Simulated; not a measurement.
# MoO3Sr, LDA +U with spin-orbit coupling: a self-consistent calculation at fixed positions

Program: an electronic-structure code (development build), plane waves with its own PAW datasets. The cell is a known structure type with other elements put in, at an estimated volume. It was generated, and needn't be a real material.

## Input

Lengths are in Å, energies in eV and positions fractional. Keys for the starting density, mixing and convergence are left out.

```yaml
crystal:
  lattice:
    - [3.9995876, 0.0, 0.0]
    - [0.0, 3.9995876, 0.0]
    - [0.0, 0.0, 3.9995876]
  atoms:
    - { symbol: Mo, position: [0.0, 0.0, 0.0] }
    - { symbol: O, position: [0.5, 0.0, 0.0] }
    - { symbol: O, position: [0.0, 0.5, 0.0] }
    - { symbol: O, position: [0.0, 0.0, 0.5] }
    - { symbol: Sr, position: [0.5, 0.5, 0.5] }
kpoints:
  mp_grid: { grid: [5, 5, 5], shift: [0.5, 0.5, 0.5] }
magnetization:
  noncollinear: true
  spin_orbit: true
scf:
  occupations: { method: fermi_dirac }
hamiltonian:
  pseudopotentials: { kind: paw_fr }
  xc: lda
  hubbard:
    projectors: all-electron-ortho-atomic
    sites: [{ species: Mo, l: d, u_eff: 1.12 }]
basis:
  ecutwfc: 420
```

## Result

- Free energy: -9958.3945 eV per cell, -1991.6789 eV per atom (its zero depends on the PAW datasets)
- Energy extrapolated to zero smearing: -9958.3337 eV per cell
- Valence electrons: 42
- k-points at the start of the run: 10
- Spin: spinor wavefunctions, with every site's spin moment under 0.01 μB

Electrons near each atom are the smooth valence density's integral over a sphere (radii in Å: Mo 1.40, O 0.95, Sr 1.40). The spheres may overlap, only waves up to 11 Å⁻¹ are summed, and the values aren't ionic charges.

| Atom | Electrons |
|---|---|
| Mo 1 | 13.34 |
| O 2 | 5.71 |
| O 3 | 5.71 |
| O 4 | 5.71 |
| Sr 5 | 8.02 |

Eigenvalues of the Hubbard occupation matrices (spin and orbital together):

- Mo 1 4d: 0.34 0.34 0.34 0.34 0.48 0.48 0.56 0.56 0.56 0.56

Long-wave Fourier components of the smooth valence density, as its integral over the cell times exp(-iG·r), in electrons:

| h k l | d, Å | Re | Im |
|---|---|---|---|
| 0 0 1 | 4.000 | 8.64 | 0.00 |
| 0 1 0 | 4.000 | 8.64 | 0.00 |
| 1 0 0 | 4.000 | 8.64 | 0.00 |
| 0 1 1 | 2.828 | 7.12 | 0.00 |
| 0 1 -1 | 2.828 | 7.12 | 0.00 |
| 1 0 1 | 2.828 | 7.12 | 0.00 |
| 1 0 -1 | 2.828 | 7.12 | 0.00 |
| 1 1 0 | 2.828 | 7.12 | 0.00 |
| 1 -1 0 | 2.828 | 7.12 | 0.00 |
| 1 1 1 | 2.309 | -8.38 | 0.00 |
| 1 1 -1 | 2.309 | -8.38 | 0.00 |
| 1 -1 1 | 2.309 | -8.38 | 0.00 |
| 1 -1 -1 | 2.309 | -8.38 | 0.00 |
| 0 0 2 | 2.000 | 15.6 | 0.00 |

A later search on this cell and these settings reached a lower state, so the state above isn't the ground state.
